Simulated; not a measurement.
# Sc2Hg4, PBE0: a self-consistent calculation at fixed positions

Program: an electronic-structure code (development build), plane waves with its own PAW datasets. The cell is a known structure type with other elements put in, then strained and with its atoms displaced. It was generated, and needn't be a real material.

## Input

Lengths are in Å, energies in eV and positions fractional. Keys for the starting density, mixing and convergence are left out.

```yaml
crystal:
  lattice:
    - [0.074221, 4.189515, 4.362946]
    - [4.059371, 0.132642, 4.304525]
    - [4.236995, 4.308718, -0.044982]
  atoms:
    - { symbol: Sc, position: [0.996837, 0.98621, 0.991579] }
    - { symbol: Sc, position: [0.270775, 0.229577, 0.271191] }
    - { symbol: Hg, position: [0.628662, 0.609705, 0.656966] }
    - { symbol: Hg, position: [0.088831, 0.655309, 0.622788] }
    - { symbol: Hg, position: [0.628468, 0.625821, 0.146158] }
    - { symbol: Hg, position: [0.62174, 0.136976, 0.637359] }
kpoints:
  mp_grid: { grid: [2, 2, 2], shift: [0, 0, 0] }
magnetization:
  spin_polarized: false
scf:
  occupations: { method: fermi_dirac, width: 0.0193 }
hamiltonian:
  pseudopotentials: { kind: paw }
  xc: pbe0
basis:
  ecutwfc: 420
```

## Result

The hybrid ran on the mesh above. Its free energy and density were then corrected to a 4×4×4 mesh, by adding the change that a PBE run showed between the two meshes.

- Free energy: -59527.9428 eV per cell, -9921.3238 eV per atom (its zero depends on the PAW datasets)
- Valence electrons: 102
- k-points at the start of the run: 8
- Spin: not polarised

Electrons near each atom are the smooth valence density's integral over a sphere (radii in Å: Sc 1.40, Hg 1.40). The spheres may overlap, only waves up to 11 Å⁻¹ are summed, and the values aren't ionic charges.

| Atom | Electrons |
|---|---|
| Sc 1 | 9.12 |
| Sc 2 | 9.11 |
| Hg 3 | 18.61 |
| Hg 4 | 18.63 |
| Hg 5 | 18.58 |
| Hg 6 | 18.63 |

Long-wave Fourier components of the smooth valence density, as its integral over the cell times exp(-iG·r), in electrons:

| h k l | d, Å | Re | Im |
|---|---|---|---|
| 0 0 1 | 5.000 | -14.5 | 17.0 |
| 1 1 1 | 4.930 | -15.1 | -12.2 |
| 1 0 0 | 4.805 | -13.4 | 18.3 |
| 0 1 0 | 4.718 | -13.2 | 15.6 |
| 1 1 0 | 4.355 | 0.97 | 0.87 |
| 1 0 1 | 4.177 | -5.38 | 2.44 |
| 0 1 1 | 4.104 | 0.09 | 1.12 |
| 1 0 -1 | 3.024 | 12.3 | -0.79 |
| 2 1 1 | 3.021 | 12.3 | -5.76 |
| 1 1 2 | 3.021 | 12.8 | 5.59 |
| 0 1 -1 | 3.008 | 11.3 | 1.29 |
| 1 2 1 | 2.951 | 11.8 | 0.64 |
| 1 -1 0 | 2.843 | 12.4 | -9.52 |
| 1 1 -1 | 2.632 | 21.2 | -22.0 |

This state isn't known to be the ground state.
